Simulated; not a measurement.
# Nb2Se2C, PBE: a self-consistent calculation at fixed positions

Program: an electronic-structure code (development build), plane waves with its own PAW datasets. The cell is a known structure type with other elements put in, then strained and with its atoms displaced. It was generated, and needn't be a real material.

## Input

Lengths are in Å, energies in eV and positions fractional. Keys for the starting density, mixing and convergence are left out.

```yaml
crystal:
  lattice:
    - [1.730481, 2.99614, -0.065542]
    - [-1.760408, 3.013418, 0.023335]
    - [-0.22045, -2.066365, 8.802522]
  atoms:
    - { symbol: Nb, position: [0.430672, 0.41056, 0.127571] }
    - { symbol: Nb, position: [0.685547, 0.614647, 0.876775] }
    - { symbol: Se, position: [0.228772, 0.152258, 0.682979] }
    - { symbol: Se, position: [0.75355, 0.824458, 0.326858] }
    - { symbol: C, position: [0.032727, 0.975367, 0.98015] }
kpoints:
  mp_grid: { grid: [6, 6, 2], shift: [0.5, 0.0, 0.5] }
magnetization:
  spin_polarized: false
scf:
  occupations: { method: fermi_dirac }
  lower_state_search: "off"
hamiltonian:
  pseudopotentials: { kind: paw }
  xc: pbe
basis:
  ecutwfc: 420
```

## Result

- Free energy: -20296.4866 eV per cell, -4059.2973 eV per atom (its zero depends on the PAW datasets)
- Energy extrapolated to zero smearing: -20296.4606 eV per cell
- Valence electrons: 62
- k-points at the start of the run: 36
- Spin: not polarised

Electrons near each atom are the smooth valence density's integral over a sphere (radii in Å: Nb 1.40, Se 1.40, C 1.06). The spheres may overlap, only waves up to 11 Å⁻¹ are summed, and the values aren't ionic charges.

| Atom | Electrons |
|---|---|
| Nb 1 | 11.38 |
| Nb 2 | 11.63 |
| Se 3 | 15.10 |
| Se 4 | 15.05 |
| C 5 | 3.90 |

Long-wave Fourier components of the smooth valence density, as its integral over the cell times exp(-iG·r), in electrons:

| h k l | d, Å | Re | Im |
|---|---|---|---|
| 0 0 1 | 8.779 | 7.20 | 0.65 |
| 0 0 2 | 4.389 | -13.2 | 1.78 |
| 0 1 0 | 3.023 | 2.72 | 2.09 |
| 1 1 -1 | 2.990 | -8.71 | 2.45 |
| 1 0 0 | 2.966 | -4.68 | 2.95 |
| 1 0 -1 | 2.961 | -17.6 | -2.56 |
| 0 1 -1 | 2.929 | -20.8 | -1.99 |
| 0 0 3 | 2.926 | 13.7 | -0.68 |
| 1 1 0 | 2.920 | -13.5 | -3.14 |
| 0 1 1 | 2.793 | 1.24 | 2.29 |
| 1 1 -2 | 2.748 | 10.4 | 8.00 |
| 1 0 1 | 2.680 | 8.54 | 4.66 |
| 1 0 -2 | 2.669 | 24.5 | -2.02 |
| 1 1 1 | 2.594 | 27.1 | -2.20 |

This state isn't known to be the ground state.
